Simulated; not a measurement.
# Tl6C2, PBE: a self-consistent calculation at fixed positions

Program: an electronic-structure code (development build), plane waves with its own PAW datasets. The cell is disordered. It was generated, and needn't be a real material.

## Input

Lengths are in Å, energies in eV and positions fractional. Keys for the starting density, mixing and convergence are left out.

```yaml
crystal:
  lattice:
    - [5.834133, 0.74467, 0.052696]
    - [-0.044328, 5.810077, 0.038188]
    - [-0.336277, -0.585229, 5.31238]
  atoms:
    - { symbol: Tl, position: [0.316225, 0.327919, 0.829975] }
    - { symbol: Tl, position: [0.03238, 0.631964, 0.239893] }
    - { symbol: Tl, position: [0.362368, 0.810716, 0.715324] }
    - { symbol: Tl, position: [0.532554, 0.397115, 0.356618] }
    - { symbol: Tl, position: [0.101319, 0.121311, 0.229966] }
    - { symbol: Tl, position: [0.804516, 0.999376, 0.624281] }
    - { symbol: C, position: [0.685191, 0.022869, 0.089357] }
    - { symbol: C, position: [0.742514, 0.411499, 0.955343] }
kpoints:
  mp_grid: { grid: [3, 3, 4], shift: [0.5, 0.5, 0.0] }
magnetization:
  spin_polarized: false
scf:
  occupations: { method: gaussian, width: 0.0228 }
  lower_state_search: "off"
hamiltonian:
  pseudopotentials: { kind: paw }
  xc: pbe
basis:
  ecutwfc: 420
```

## Result

- Free energy: -69155.4334 eV per cell, -8644.4292 eV per atom (its zero depends on the PAW datasets)
- Energy extrapolated to zero smearing: -69155.4325 eV per cell
- Valence electrons: 86
- k-points at the start of the run: 19
- Spin: not polarised

Electrons near each atom are the smooth valence density's integral over a sphere (radii in Å: Tl 1.40, C 1.06). The spheres may overlap, only waves up to 11 Å⁻¹ are summed, and the values aren't ionic charges.

| Atom | Electrons |
|---|---|
| Tl 1 | 11.38 |
| Tl 2 | 11.34 |
| Tl 3 | 11.32 |
| Tl 4 | 11.36 |
| Tl 5 | 11.37 |
| Tl 6 | 11.31 |
| C 7 | 3.19 |
| C 8 | 3.19 |

Long-wave Fourier components of the smooth valence density, as its integral over the cell times exp(-iG·r), in electrons:

| h k l | d, Å | Re | Im |
|---|---|---|---|
| 1 0 0 | 5.831 | -0.61 | -7.55 |
| 0 1 0 | 5.743 | 2.10 | -7.71 |
| 0 0 1 | 5.319 | -2.96 | -3.08 |
| 1 1 0 | 4.345 | 7.85 | 11.1 |
| 0 1 -1 | 4.102 | 0.56 | -13.3 |
| 1 0 -1 | 4.043 | 0.30 | 9.93 |
| 1 -1 0 | 3.878 | 7.80 | 1.00 |
| 1 0 1 | 3.825 | 5.71 | -19.4 |
| 0 1 1 | 3.729 | -8.38 | 3.98 |
| 1 1 -1 | 3.569 | -8.78 | -2.54 |
| 1 1 1 | 3.192 | -8.35 | -4.10 |
| 1 -1 1 | 3.175 | -15.0 | -5.47 |
| 1 -1 -1 | 3.094 | 11.8 | 1.19 |
| 2 0 0 | 2.915 | -0.21 | 2.26 |

This state isn't known to be the ground state.
